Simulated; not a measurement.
# Si4W2Pb4V4, r2SCAN +U: a self-consistent calculation at fixed positions

Program: an electronic-structure code (development build), plane waves with its own PAW datasets. The cell is a stack of two films. It was generated, and needn't be a real material.

## Input

Lengths are in Å, energies in eV and positions fractional. Keys for the starting density, mixing and convergence are left out.

```yaml
crystal:
  lattice:
    - [3.377207, 0.108912, -0.039364]
    - [0.108912, 3.348966, 0.05447]
    - [-0.266872, 0.369284, 23.711865]
  atoms:
    - { symbol: Si, position: [0.340033, 0.553291, 0.077596] }
    - { symbol: Si, position: [0.867312, 0.995949, 0.233074] }
    - { symbol: Si, position: [0.800971, 0.04378, 0.128662] }
    - { symbol: Si, position: [0.294455, 0.568663, 0.28914] }
    - { symbol: W, position: [0.818072, 0.022798, 0.030336] }
    - { symbol: W, position: [0.296885, 0.547248, 0.184453] }
    - { symbol: Pb, position: [0.208501, 0.805148, 0.453022] }
    - { symbol: Pb, position: [0.213953, 0.793142, 0.623426] }
    - { symbol: Pb, position: [0.197633, 0.819088, 0.790838] }
    - { symbol: Pb, position: [0.252208, 0.787242, 0.960933] }
    - { symbol: V, position: [0.745936, 0.29464, 0.371241] }
    - { symbol: V, position: [0.690423, 0.321229, 0.536798] }
    - { symbol: V, position: [0.716483, 0.298404, 0.707699] }
    - { symbol: V, position: [0.717762, 0.280038, 0.872476] }
kpoints:
  mp_grid: { grid: [5, 5, 1], shift: [0.5, 0.5, 0.0] }
magnetization:
  spin_polarized: false
scf:
  occupations: { method: cold, width: 0.0735 }
  lower_state_search: "off"
hamiltonian:
  pseudopotentials: { kind: paw }
  xc: r2scan
  hubbard:
    projectors: all-electron-ortho-atomic
    sites: [{ species: V, l: d, u_eff: 5.02 }]
basis:
  ecutwfc: 500
```

## Result

- Free energy: -82677.5041 eV per cell, -5905.5360 eV per atom (its zero depends on the PAW datasets)
- Energy extrapolated to zero smearing: -82677.5043 eV per cell
- Valence electrons: 152
- k-points at the start of the run: 13
- Spin: not polarised

Electrons near each atom are the smooth valence density's integral over a sphere (radii in Å: Si 1.40, W 1.40, Pb 1.40, V 1.40). The spheres may overlap, only waves up to 11 Å⁻¹ are summed, and the values aren't ionic charges.

| Atom | Electrons |
|---|---|
| Si 1 | 3.87 |
| Si 2 | 3.76 |
| Si 3 | 3.89 |
| Si 4 | 3.43 |
| W 5 | 12.99 |
| W 6 | 12.74 |
| Pb 7 | 12.19 |
| Pb 8 | 12.16 |
| Pb 9 | 12.19 |
| Pb 10 | 12.49 |
| V 11 | 11.77 |
| V 12 | 11.73 |
| V 13 | 11.76 |
| V 14 | 11.74 |

Eigenvalues of the Hubbard occupation matrices (for one spin):

- V 11 3d: 0.04 0.06 0.08 0.76 0.92
- V 12 3d: 0.04 0.05 0.06 0.81 0.90
- V 13 3d: 0.04 0.06 0.06 0.81 0.90
- V 14 3d: 0.04 0.06 0.06 0.82 0.90

Long-wave Fourier components of the smooth valence density, as its integral over the cell times exp(-iG·r), in electrons:

| h k l | d, Å | Re | Im |
|---|---|---|---|
| 0 0 1 | 23.697 | 2.73 | 10.0 |
| 0 0 2 | 11.849 | 9.29 | -0.56 |
| 0 0 3 | 7.899 | -1.48 | -4.29 |
| 0 0 4 | 5.924 | 2.89 | 8.95 |
| 0 0 5 | 4.739 | 16.9 | 1.44 |
| 0 0 6 | 3.950 | 10.5 | -13.5 |
| 0 0 7 | 3.385 | -2.34 | -6.54 |
| 1 0 0 | 3.371 | 0.82 | 1.69 |
| 1 0 -1 | 3.349 | 4.91 | -2.98 |
| 0 1 0 | 3.342 | 0.24 | -0.21 |
| 1 0 1 | 3.326 | -0.84 | -1.84 |
| 0 1 1 | 3.325 | 8.76 | 13.2 |
| 0 1 -1 | 3.295 | 8.39 | -0.65 |
| 1 0 -2 | 3.264 | 8.99 | 2.49 |

This state isn't known to be the ground state.
